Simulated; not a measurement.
# O6Sc, a composed functional: a self-consistent calculation at fixed positions

Program: an electronic-structure code (development build), plane waves with its own PAW datasets. The system is an isolated atom, molecule or cluster in a periodic box.

## Input

Lengths are in Å, energies in eV and positions fractional. Keys for the starting density, mixing and convergence are left out.

```yaml
crystal:
  lattice:
    - [13.634673, 0.0, 0.0]
    - [0.0, 13.634673, 0.0]
    - [0.0, 0.0, 13.634673]
  atoms:
    - { symbol: O, position: [0.500003477, 0.397547303, 0.575084709] }
    - { symbol: O, position: [0.411271673, 0.448776663, 0.424915291] }
    - { symbol: O, position: [0.411271673, 0.551223337, 0.575084709] }
    - { symbol: O, position: [0.58872485, 0.44877064, 0.424915291] }
    - { symbol: Sc, position: [0.5, 0.5, 0.5] }
    - { symbol: O, position: [0.58872485, 0.55122936, 0.575084709] }
    - { symbol: O, position: [0.500003477, 0.602452697, 0.424915291] }
kpoints:
  mp_grid: { grid: [1, 1, 1], shift: [0, 0, 0] }
magnetization:
  spin_polarized: true
scf:
  occupations: { method: fermi_dirac, width: 0.0798 }
hamiltonian:
  pseudopotentials: { kind: paw }
  xc: { exchange: pbe, correlation: pbe, exx: { coeff: 0.312 } }
basis:
  ecutwfc: 420
```

## Result

- Free energy: -5512.6420 eV per cell, -787.5203 eV per atom (its zero depends on the PAW datasets)
- Energy extrapolated to zero smearing: -5512.6420 eV per cell
- Valence electrons: 47
- k-points at the start of the run: 1
- Spin: collinear
- Total spin moment of the cell: about 9.0 μB

Electrons near each atom are the smooth valence density's integral over a sphere (radii in Å: O 0.95, Sc 1.40). The spheres may overlap, only waves up to 11 Å⁻¹ are summed, and the values aren't ionic charges. The spin moments are the program's own, from other spheres that don't overlap.

| Atom | Electrons | Spin moment, μB |
|---|---|---|
| O 1 | 5.37 | 1.23 |
| O 2 | 5.37 | 1.23 |
| O 3 | 5.37 | 1.23 |
| O 4 | 5.37 | 1.23 |
| Sc 5 | 14.03 | 0.03 |
| O 6 | 5.37 | 1.23 |
| O 7 | 5.37 | 1.23 |

Long-wave Fourier components of the smooth valence density, as its integral over the cell times exp(-iG·r), in electrons:

| h k l | d, Å | Re | Im |
|---|---|---|---|
| 0 0 1 | 13.635 | -42.1 | 0.00 |
| 0 1 0 | 13.635 | -42.4 | 0.00 |
| 1 0 0 | 13.635 | -42.4 | 0.00 |
| 0 1 1 | 9.641 | 37.9 | 0.00 |
| 0 1 -1 | 9.641 | 38.3 | 0.00 |
| 1 0 1 | 9.641 | 38.1 | 0.00 |
| 1 0 -1 | 9.641 | 38.1 | 0.00 |
| 1 1 0 | 9.641 | 38.2 | 0.00 |
| 1 -1 0 | 9.641 | 38.2 | 0.00 |
| 1 1 1 | 7.872 | -34.7 | 0.00 |
| 1 1 -1 | 7.872 | -34.1 | 0.00 |
| 1 -1 1 | 7.872 | -34.1 | 0.00 |
| 1 -1 -1 | 7.872 | -34.7 | 0.00 |
| 0 0 2 | 6.817 | 29.3 | 0.00 |

This state isn't known to be the ground state.
